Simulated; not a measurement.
# SiMn3, PBE: a self-consistent calculation at fixed positions

Program: an electronic-structure code (development build), plane waves with its own PAW datasets. The cell matches entry 1539315 of the Crystallography Open Database, at 1.001 times its volume per atom.

## Input

Lengths are in Å, energies in eV and positions fractional. Keys for the starting density, mixing and convergence are left out.

```yaml
crystal:
  lattice:
    - [0.0, 2.85839289, 2.85839289]
    - [2.85839289, 0.0, 2.85839289]
    - [2.85839289, 2.85839289, 0.0]
  atoms:
    - { symbol: Si, position: [0.0, 0.0, 0.0] }
    - { symbol: Mn, position: [0.5, 0.5, 0.5] }
    - { symbol: Mn, position: [0.25, 0.25, 0.25] }
    - { symbol: Mn, position: [0.75, 0.75, 0.75] }
kpoints:
  mp_grid: { grid: [5, 5, 5], shift: [0.0, 0.0, 0.0] }
magnetization:
  spin_polarized: false
scf:
  occupations: { method: fermi_dirac }
  lower_state_search: "off"
hamiltonian:
  pseudopotentials: { kind: paw }
  xc: pbe
basis:
  ecutwfc: 420
```

## Result

- Free energy: -12333.1070 eV per cell, -3083.2768 eV per atom (its zero depends on the PAW datasets)
- Energy extrapolated to zero smearing: -12332.9980 eV per cell
- Valence electrons: 49
- k-points at the start of the run: 10
- Spin: not polarised

Electrons near each atom are the smooth valence density's integral over a sphere (radii in Å: Si 1.40, Mn 1.40). The spheres may overlap, only waves up to 11 Å⁻¹ are summed, and the values aren't ionic charges.

| Atom | Electrons |
|---|---|
| Si 1 | 3.82 |
| Mn 2 | 14.94 |
| Mn 3 | 15.03 |
| Mn 4 | 15.03 |

Long-wave Fourier components of the smooth valence density, as its integral over the cell times exp(-iG·r), in electrons:

| h k l | d, Å | Re | Im |
|---|---|---|---|
| 0 0 1 | 3.301 | -9.62 | 0.00 |
| 0 1 0 | 3.301 | -9.62 | 0.00 |
| 1 0 0 | 3.301 | -9.62 | 0.00 |
| 1 1 1 | 3.301 | -9.62 | 0.00 |
| 0 1 1 | 2.858 | -9.23 | 0.00 |
| 1 0 1 | 2.858 | -9.23 | 0.00 |
| 1 1 0 | 2.858 | -9.23 | 0.00 |
| 0 1 -1 | 2.021 | 22.6 | 0.00 |
| 1 0 -1 | 2.021 | 22.6 | 0.00 |
| 1 1 2 | 2.021 | 22.6 | 0.00 |
| 1 2 1 | 2.021 | 22.6 | 0.00 |
| 1 -1 0 | 2.021 | 22.6 | 0.00 |
| 2 1 1 | 2.021 | 22.6 | 0.00 |
| 0 1 2 | 1.724 | -6.40 | 0.00 |

This state isn't known to be the ground state.
